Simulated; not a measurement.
# Ag2Cd4Ga2S8, r2SCAN: a self-consistent calculation at fixed positions

Program: an electronic-structure code (development build), plane waves with its own PAW datasets. The cell is a known structure type with other elements put in, at an estimated volume, with no exact symmetry. It was generated, and needn't be a real material.

## Input

Lengths are in Å, energies in eV and positions fractional. Keys for the starting density, mixing and convergence are left out.

```yaml
crystal:
  lattice:
    - [8.42500278, 0.13397583, -0.05802919]
    - [0.11422246, 6.6582051, -0.17369452]
    - [-0.04706339, -0.16523434, 6.73385222]
  atoms:
    - { symbol: Ag, position: [0.000381, 0.373862, 0.485649] }
    - { symbol: Ag, position: [0.49561, 0.66855, 0.972366] }
    - { symbol: Cd, position: [0.23582, 0.810534, 0.514704] }
    - { symbol: Cd, position: [0.245497, 0.190939, 0.012075] }
    - { symbol: Cd, position: [0.726414, 0.820308, 0.505994] }
    - { symbol: Cd, position: [0.728699, 0.196923, 0.062764] }
    - { symbol: Ga, position: [0.497858, 0.325144, 0.521826] }
    - { symbol: Ga, position: [0.009451, 0.683935, 0.023415] }
    - { symbol: S, position: [0.255544, 0.168968, 0.398038] }
    - { symbol: S, position: [0.250781, 0.836651, 0.90554] }
    - { symbol: S, position: [0.752258, 0.196675, 0.393882] }
    - { symbol: S, position: [0.7443, 0.84348, 0.892581] }
    - { symbol: S, position: [0.981275, 0.675222, 0.341522] }
    - { symbol: S, position: [0.501549, 0.338803, 0.843823] }
    - { symbol: S, position: [0.514032, 0.64564, 0.385486] }
    - { symbol: S, position: [0.001451, 0.34075, 0.890014] }
kpoints:
  mp_grid: { grid: [2, 3, 3], shift: [0.0, 0.0, 0.5] }
magnetization:
  spin_polarized: false
scf:
  occupations: { method: fermi_dirac, width: 0.0808 }
  lower_state_search: "off"
hamiltonian:
  pseudopotentials: { kind: paw }
  xc: r2scan
basis:
  ecutwfc: 500
```

## Result

- Free energy: -63116.6022 eV per cell, -3944.7876 eV per atom (its zero depends on the PAW datasets)
- Energy extrapolated to zero smearing: -63116.6021 eV per cell
- Valence electrons: 192
- k-points at the start of the run: 10
- Spin: not polarised

Electrons near each atom are the smooth valence density's integral over a sphere (radii in Å: Ag 1.40, Cd 1.40, Ga 1.40, S 1.32). The spheres may overlap, only waves up to 11 Å⁻¹ are summed, and the values aren't ionic charges.

| Atom | Electrons |
|---|---|
| Ag 1 | 18.18 |
| Ag 2 | 18.23 |
| Cd 3 | 18.62 |
| Cd 4 | 18.78 |
| Cd 5 | 18.80 |
| Cd 6 | 18.82 |
| Ga 7 | 12.13 |
| Ga 8 | 12.02 |
| S 9 | 5.34 |
| S 10 | 5.43 |
| S 11 | 5.50 |
| S 12 | 5.32 |
| S 13 | 5.58 |
| S 14 | 5.54 |
| S 15 | 5.43 |
| S 16 | 5.34 |

Long-wave Fourier components of the smooth valence density, as the integral over the cell of the density times exp(-iG·r), in electrons:

| h k l | d, Å | Re | Im |
|---|---|---|---|
| 1 0 0 | 8.421 | -3.44 | -0.56 |
| 0 0 1 | 6.727 | -1.23 | -4.93 |
| 0 1 0 | 6.649 | -4.96 | 1.53 |
| 1 1 0 | 5.303 | -2.44 | -4.95 |
| 1 0 -1 | 5.288 | -15.8 | 5.35 |
| 1 0 1 | 5.224 | -2.43 | -11.3 |
| 1 -1 0 | 5.138 | -4.49 | 4.47 |
| 0 1 -1 | 4.853 | 10.8 | -12.1 |
| 0 1 1 | 4.614 | -5.33 | -14.9 |
| 1 1 -1 | 4.265 | 4.45 | -1.25 |
| 2 0 0 | 4.210 | -11.4 | -12.6 |
| 1 -1 1 | 4.146 | 6.08 | 7.34 |
| 1 1 1 | 4.071 | 11.1 | -0.53 |
| 1 -1 -1 | 4.023 | 9.04 | -8.12 |

This state isn't known to be the ground state.
